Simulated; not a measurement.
# Cs2SnCl6, PBE0: a self-consistent calculation at fixed positions

Program: an electronic-structure code (development build), plane waves with its own PAW datasets. The cell is a known structure type with other elements put in, then strained and with its atoms displaced. It was generated, and needn't be a real material.

## Input

Lengths are in Å, energies in eV and positions fractional. Keys for the starting density, mixing and convergence are left out.

```yaml
crystal:
  lattice:
    - [-0.165825, 5.054494, 4.97215]
    - [5.075043, -0.128604, 4.934929]
    - [5.067748, 5.009979, -0.12131]
  atoms:
    - { symbol: Cs, position: [0.235183, 0.230655, 0.277263] }
    - { symbol: Cs, position: [0.727698, 0.744205, 0.766454] }
    - { symbol: Sn, position: [0.99463, 0.030266, 0.974443] }
    - { symbol: Cl, position: [0.789862, 0.216077, 0.224065] }
    - { symbol: Cl, position: [0.204267, 0.738644, 0.230231] }
    - { symbol: Cl, position: [0.193432, 0.807333, 0.781862] }
    - { symbol: Cl, position: [0.750138, 0.223835, 0.792246] }
    - { symbol: Cl, position: [0.197056, 0.284641, 0.760486] }
    - { symbol: Cl, position: [0.736084, 0.797258, 0.237477] }
kpoints:
  mp_grid: { grid: [2, 2, 2], shift: [0, 0, 0] }
magnetization:
  spin_polarized: false
scf:
  occupations: { method: fermi_dirac }
hamiltonian:
  pseudopotentials: { kind: paw }
  xc: pbe0
basis:
  ecutwfc: 420
```

## Result

The hybrid ran on the mesh above. Its free energy and density were then corrected to a 3×3×3 mesh, by adding the change that a PBE run showed between the two meshes.

- Free energy: -23871.3596 eV per cell, -2652.3733 eV per atom (its zero depends on the PAW datasets)
- Valence electrons: 74
- k-points at the start of the run: 8
- Spin: not polarised

Electrons near each atom are the smooth valence density's integral over a sphere (radii in Å: Cs 1.40, Sn 1.40, Cl 1.28). The spheres may overlap, only waves up to 11 Å⁻¹ are summed, and the values aren't ionic charges.

| Atom | Electrons |
|---|---|
| Cs 1 | 6.70 |
| Cs 2 | 6.69 |
| Sn 3 | 12.91 |
| Cl 4 | 6.36 |
| Cl 5 | 6.30 |
| Cl 6 | 6.44 |
| Cl 7 | 6.41 |
| Cl 8 | 6.33 |
| Cl 9 | 6.30 |

Long-wave Fourier components of the smooth valence density, as the integral over the cell of the density times exp(-iG·r), in electrons:

| h k l | d, Å | Re | Im |
|---|---|---|---|
| 1 0 0 | 5.966 | 18.0 | 1.17 |
| 0 1 0 | 5.910 | 16.3 | -2.34 |
| 0 0 1 | 5.902 | 16.3 | 1.52 |
| 1 1 1 | 5.715 | 18.0 | 0.59 |
| 0 1 1 | 5.150 | 11.3 | -0.98 |
| 1 0 1 | 5.094 | 10.5 | 4.40 |
| 1 1 0 | 5.012 | 10.1 | -0.87 |
| 1 -1 0 | 3.685 | 9.27 | 5.27 |
| 1 0 -1 | 3.650 | 9.51 | 0.45 |
| 0 1 -1 | 3.604 | 8.38 | -1.24 |
| 1 1 2 | 3.561 | 9.92 | 0.15 |
| 2 1 1 | 3.542 | 9.71 | -2.15 |
| 1 2 1 | 3.536 | 8.88 | 5.34 |
| 1 -1 -1 | 3.147 | 4.27 | 0.35 |

This state isn't known to be the ground state.
